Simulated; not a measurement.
# Ag8Y, a composed functional: a self-consistent calculation at fixed positions

Program: an electronic-structure code (development build), plane waves with its own PAW datasets. The system is an isolated atom, molecule or cluster in a periodic box.

## Input

Lengths are in Å, energies in eV and positions fractional. Keys for the starting density, mixing and convergence are left out.

```yaml
crystal:
  lattice:
    - [13.245579, 0.0, 0.0]
    - [0.0, 13.245579, 0.0]
    - [0.0, 0.0, 13.245579]
  atoms:
    - { symbol: Ag, position: [0.63061084, 0.36938916, 0.36938916] }
    - { symbol: Ag, position: [0.36938916, 0.63061084, 0.36938916] }
    - { symbol: Ag, position: [0.36938916, 0.36938916, 0.63061084] }
    - { symbol: Ag, position: [0.36938916, 0.36938916, 0.36938916] }
    - { symbol: Ag, position: [0.63061084, 0.63061084, 0.63061084] }
    - { symbol: "Y", position: [0.5, 0.5, 0.5] }
    - { symbol: Ag, position: [0.63061084, 0.63061084, 0.36938916] }
    - { symbol: Ag, position: [0.63061084, 0.36938916, 0.63061084] }
    - { symbol: Ag, position: [0.36938916, 0.63061084, 0.63061084] }
kpoints:
  mp_grid: { grid: [1, 1, 1], shift: [0.0, 0.0, 0.0] }
magnetization:
  spin_polarized: true
scf:
  occupations: { method: fermi_dirac }
hamiltonian:
  pseudopotentials: { kind: paw }
  xc:
    exchange: { pbe: { weight: 1.0, kappa: 0.774, mu: 0.2349 } }
    correlation: pbesol
basis:
  ecutwfc: 420
```

## Result

- Free energy: -64739.7397 eV per cell, -7193.3044 eV per atom (its zero depends on the PAW datasets)
- Energy extrapolated to zero smearing: -64739.5309 eV per cell
- Valence electrons: 163
- k-points at the start of the run: 1
- Spin: collinear, with every site's spin moment under 0.01 μB

Electrons near each atom are the smooth valence density's integral over a sphere (radii in Å: Ag 1.40, Y 1.40). The spheres may overlap, only waves up to 11 Å⁻¹ are summed, and the values aren't ionic charges.

| Atom | Electrons |
|---|---|
| Ag 1 | 17.85 |
| Ag 2 | 17.85 |
| Ag 3 | 17.85 |
| Ag 4 | 17.85 |
| Ag 5 | 17.85 |
| Y 6 | 8.75 |
| Ag 7 | 17.85 |
| Ag 8 | 17.85 |
| Ag 9 | 17.85 |

Long-wave Fourier components of the smooth valence density, as its integral over the cell times exp(-iG·r), in electrons:

| h k l | d, Å | Re | Im |
|---|---|---|---|
| 0 0 1 | 13.246 | -112 | 0.00 |
| 0 1 0 | 13.246 | -112 | 0.00 |
| 1 0 0 | 13.246 | -112 | 0.00 |
| 0 1 1 | 9.366 | 77.4 | 0.00 |
| 0 1 -1 | 9.366 | 77.4 | 0.00 |
| 1 0 1 | 9.366 | 77.4 | 0.00 |
| 1 0 -1 | 9.366 | 77.4 | 0.00 |
| 1 1 0 | 9.366 | 77.4 | 0.00 |
| 1 -1 0 | 9.366 | 77.4 | 0.00 |
| 1 1 1 | 7.647 | -54.4 | 0.00 |
| 1 1 -1 | 7.647 | -54.4 | 0.00 |
| 1 -1 1 | 7.647 | -54.4 | 0.00 |
| 1 -1 -1 | 7.647 | -54.4 | 0.00 |
| 0 0 2 | 6.623 | -0.34 | 0.00 |

This state isn't known to be the ground state.
